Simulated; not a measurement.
# S6Au2Tl2, a composed functional: a self-consistent calculation at fixed positions

Program: an electronic-structure code (development build), plane waves with its own PAW datasets. The cell is a known structure type with other elements put in, at an estimated volume, with no exact symmetry. It was generated, and needn't be a real material.

## Input

Lengths are in Å, energies in eV and positions fractional. Keys for the starting density, mixing and convergence are left out.

```yaml
crystal:
  lattice:
    - [-0.04101039, 7.16784629, -0.03271502]
    - [4.04975929, -3.62892905, 4.63245581]
    - [4.031967, 3.58172994, -4.65287597]
  atoms:
    - { symbol: S, position: [0.506427, 0.310426, 0.300189] }
    - { symbol: S, position: [0.499207, 0.709526, 0.701327] }
    - { symbol: Au, position: [0.333554, 0.351673, 0.683595] }
    - { symbol: Au, position: [0.679349, 0.660403, 0.308693] }
    - { symbol: Tl, position: [0.012242, 0.74034, 0.726945] }
    - { symbol: Tl, position: [0.990697, 0.258458, 0.276053] }
    - { symbol: S, position: [0.464163, 0.214742, 0.769422] }
    - { symbol: S, position: [0.986527, 0.21556, 0.762651] }
    - { symbol: S, position: [0.523423, 0.767079, 0.228701] }
    - { symbol: S, position: [0.009676, 0.779967, 0.230403] }
kpoints:
  mp_grid: { grid: [3, 3, 3], shift: [0.5, 0.5, 0.5] }
magnetization:
  spin_polarized: false
scf:
  occupations: { method: fermi_dirac }
  lower_state_search: "off"
hamiltonian:
  pseudopotentials: { kind: paw }
  xc: { exchange: rpbe, correlation: lyp }
basis:
  ecutwfc: 420
```

## Result

- Free energy: -54616.3394 eV per cell, -5461.6339 eV per atom (its zero depends on the PAW datasets)
- Energy extrapolated to zero smearing: -54616.1773 eV per cell
- Valence electrons: 100
- k-points at the start of the run: 14
- Spin: not polarised

Electrons near each atom are the smooth valence density's integral over a sphere (radii in Å: S 1.32, Au 1.40, Tl 1.40). The spheres may overlap, only waves up to 11 Å⁻¹ are summed, and the values aren't ionic charges.

| Atom | Electrons |
|---|---|
| S 1 | 5.53 |
| S 2 | 5.44 |
| Au 3 | 18.82 |
| Au 4 | 19.07 |
| Tl 5 | 11.11 |
| Tl 6 | 11.11 |
| S 7 | 5.58 |
| S 8 | 5.71 |
| S 9 | 5.70 |
| S 10 | 6.05 |

Long-wave Fourier components of the smooth valence density, as its integral over the cell times exp(-iG·r), in electrons:

| h k l | d, Å | Re | Im |
|---|---|---|---|
| 0 0 1 | 6.102 | -16.7 | -0.18 |
| 0 1 0 | 6.071 | -19.3 | 1.01 |
| 1 -1 1 | 5.692 | -4.14 | -1.48 |
| 1 0 0 | 5.641 | -3.58 | 0.32 |
| 1 -1 0 | 5.393 | 33.2 | 0.09 |
| 1 0 1 | 5.332 | 33.7 | -0.51 |
| 0 1 -1 | 4.626 | -5.36 | 0.44 |
| 0 1 1 | 4.041 | 19.3 | 0.87 |
| 2 -1 1 | 3.584 | 35.5 | -1.27 |
| 1 -2 1 | 3.518 | -11.1 | -0.61 |
| 1 -1 2 | 3.512 | -17.6 | -0.68 |
| 1 0 -1 | 3.505 | -19.2 | 0.96 |
| 1 1 0 | 3.477 | -10.2 | 0.59 |
| 1 -2 0 | 3.304 | -26.2 | -0.17 |

This state isn't known to be the ground state.
